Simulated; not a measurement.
# Ti2As2Te2, a composed functional: a self-consistent calculation at fixed positions

Program: an electronic-structure code (development build), plane waves with its own PAW datasets. The cell is strained, with displaced atoms. It was generated, and needn't be a real material.

## Input

Lengths are in Å, energies in eV and positions fractional. Keys for the starting density, mixing and convergence are left out.

```yaml
crystal:
  lattice:
    - [0.129454, 5.27648, 0.174757]
    - [3.407898, 0.088118, 0.040492]
    - [1.69618, 2.469325, -6.20005]
  atoms:
    - { symbol: Ti, position: [0.107708, 0.709429, 0.766625], spin: 1.0 }
    - { symbol: Ti, position: [0.95929, 0.457081, 0.163384], spin: 1.0 }
    - { symbol: As, position: [0.275746, 0.102735, 0.979613] }
    - { symbol: As, position: [0.715395, 0.070132, 0.019984] }
    - { symbol: Te, position: [0.298943, 0.244861, 0.405393] }
    - { symbol: Te, position: [0.713884, 0.753003, 0.528471] }
kpoints:
  mp_grid: { grid: [2, 3, 2], shift: [0, 0, 0] }
magnetization:
  spin_polarized: true
scf:
  occupations: { method: fermi_dirac }
hamiltonian:
  pseudopotentials: { kind: paw }
  xc:
    exchange: pbe
    correlation: pbe
    exx: { coeff: 0.3, omega: 0.196 }
basis:
  ecutwfc: 420
```

## Result

The hybrid ran on the mesh above. Its free energy and density were then corrected to a 4×5×3 mesh, by adding the change that a PBE run showed between the two meshes.

- Free energy: -28684.9823 eV per cell, -4780.8304 eV per atom (its zero depends on the PAW datasets)
- Valence electrons: 86
- k-points at the start of the run: 8
- Spin: collinear
- Total spin moment of the cell: about 0.4 μB

Electrons near each atom are the smooth valence density's integral over a sphere (radii in Å: Ti 1.40, As 1.40, Te 1.40). The spheres may overlap, only waves up to 11 Å⁻¹ are summed, and the values aren't ionic charges. The spin moments are the program's own, from other spheres that don't overlap.

| Atom | Electrons | Spin moment, μB |
|---|---|---|
| Ti 1 | 11.04 | 0.21 |
| Ti 2 | 11.42 | 0.14 |
| As 3 | 14.55 | -0.02 |
| As 4 | 14.33 | -0.02 |
| Te 5 | 14.24 | -0.01 |
| Te 6 | 14.17 | -0.01 |

Long-wave Fourier components of the smooth valence density, as its integral over the cell times exp(-iG·r), in electrons:

| h k l | d, Å | Re | Im |
|---|---|---|---|
| 0 0 1 | 6.296 | 8.16 | -3.81 |
| 1 0 0 | 4.974 | 5.53 | -3.46 |
| 1 0 1 | 4.746 | 9.09 | -0.46 |
| 1 0 -1 | 3.392 | 3.57 | -2.31 |
| 0 1 0 | 3.304 | 9.14 | -5.50 |
| 0 1 1 | 3.269 | -3.06 | -8.42 |
| 1 0 2 | 3.181 | 3.88 | 1.96 |
| 0 0 2 | 3.148 | 22.1 | 0.56 |
| 1 1 1 | 2.925 | 2.63 | 11.8 |
| 1 -1 0 | 2.796 | 3.21 | -5.63 |
| 1 1 0 | 2.710 | -24.3 | 5.88 |
| 0 1 -1 | 2.671 | 25.5 | -14.6 |
| 2 0 1 | 2.631 | 10.5 | -1.48 |
| 0 1 2 | 2.617 | 27.6 | -4.57 |

This state isn't known to be the ground state.
